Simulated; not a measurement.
# LiO3, PBEsol: a self-consistent calculation at fixed positions

Program: an electronic-structure code (development build), plane waves with its own PAW datasets. The cell matches entry 1514091 of the Crystallography Open Database, at 1.018 times its volume per atom.

## Input

Lengths are in Å, energies in eV and positions fractional. Keys for the starting density, mixing and convergence are left out.

```yaml
crystal:
  lattice:
    - [-1.53542601, 2.4799167, 2.6136944]
    - [1.53542601, -2.4799167, 2.6136944]
    - [1.53542601, 2.4799167, -2.6136944]
  atoms:
    - { symbol: Li, position: [0.5139, 0.5139, 0.0] }
    - { symbol: O, position: [0.0221, 0.0221, 0.0] }
    - { symbol: O, position: [0.1024, 0.8721, 0.2303] }
    - { symbol: O, position: [0.6418, 0.8721, 0.7697] }
kpoints:
  mp_grid: { grid: [5, 7, 7], shift: [0.5, 0.0, 0.0] }
magnetization:
  spin_polarized: false
scf:
  occupations: { method: fermi_dirac, width: 0.0372 }
  lower_state_search: "off"
hamiltonian:
  pseudopotentials: { kind: paw }
  xc: pbesol
basis:
  ecutwfc: 420
```

## Result

- Free energy: -1880.4420 eV per cell, -470.1105 eV per atom (its zero depends on the PAW datasets)
- Energy extrapolated to zero smearing: -1880.4371 eV per cell
- Valence electrons: 21
- k-points at the start of the run: 123
- Spin: not polarised

Electrons near each atom are the smooth valence density's integral over a sphere (radii in Å: Li 1.40, O 0.95). The spheres may overlap, only waves up to 11 Å⁻¹ are summed, and the values aren't ionic charges.

| Atom | Electrons |
|---|---|
| Li 1 | 3.01 |
| O 2 | 5.80 |
| O 3 | 5.68 |
| O 4 | 5.68 |

Long-wave Fourier components of the smooth valence density, as the integral over the cell of the density times exp(-iG·r), in electrons:

| h k l | d, Å | Re | Im |
|---|---|---|---|
| 0 1 -1 | 3.598 | 3.25 | 0.34 |
| 1 0 0 | 3.598 | 3.25 | 0.34 |
| 0 1 0 | 2.648 | 7.43 | 5.26 |
| 1 0 -1 | 2.648 | 7.43 | 5.26 |
| 1 1 -1 | 2.614 | 4.92 | 6.31 |
| 0 0 1 | 2.611 | 6.38 | 0.00 |
| 1 -1 0 | 2.611 | 6.38 | 0.00 |
| 1 -1 1 | 2.480 | -2.11 | 0.00 |
| 0 2 -1 | 1.847 | 3.61 | -0.46 |
| 1 1 0 | 1.847 | 3.61 | -0.46 |
| 1 1 -2 | 1.847 | 3.61 | -0.46 |
| 2 0 -1 | 1.847 | 3.61 | -0.46 |
| 0 1 -2 | 1.810 | -2.38 | -3.86 |
| 1 0 1 | 1.810 | -2.38 | -3.86 |

This state isn't known to be the ground state.
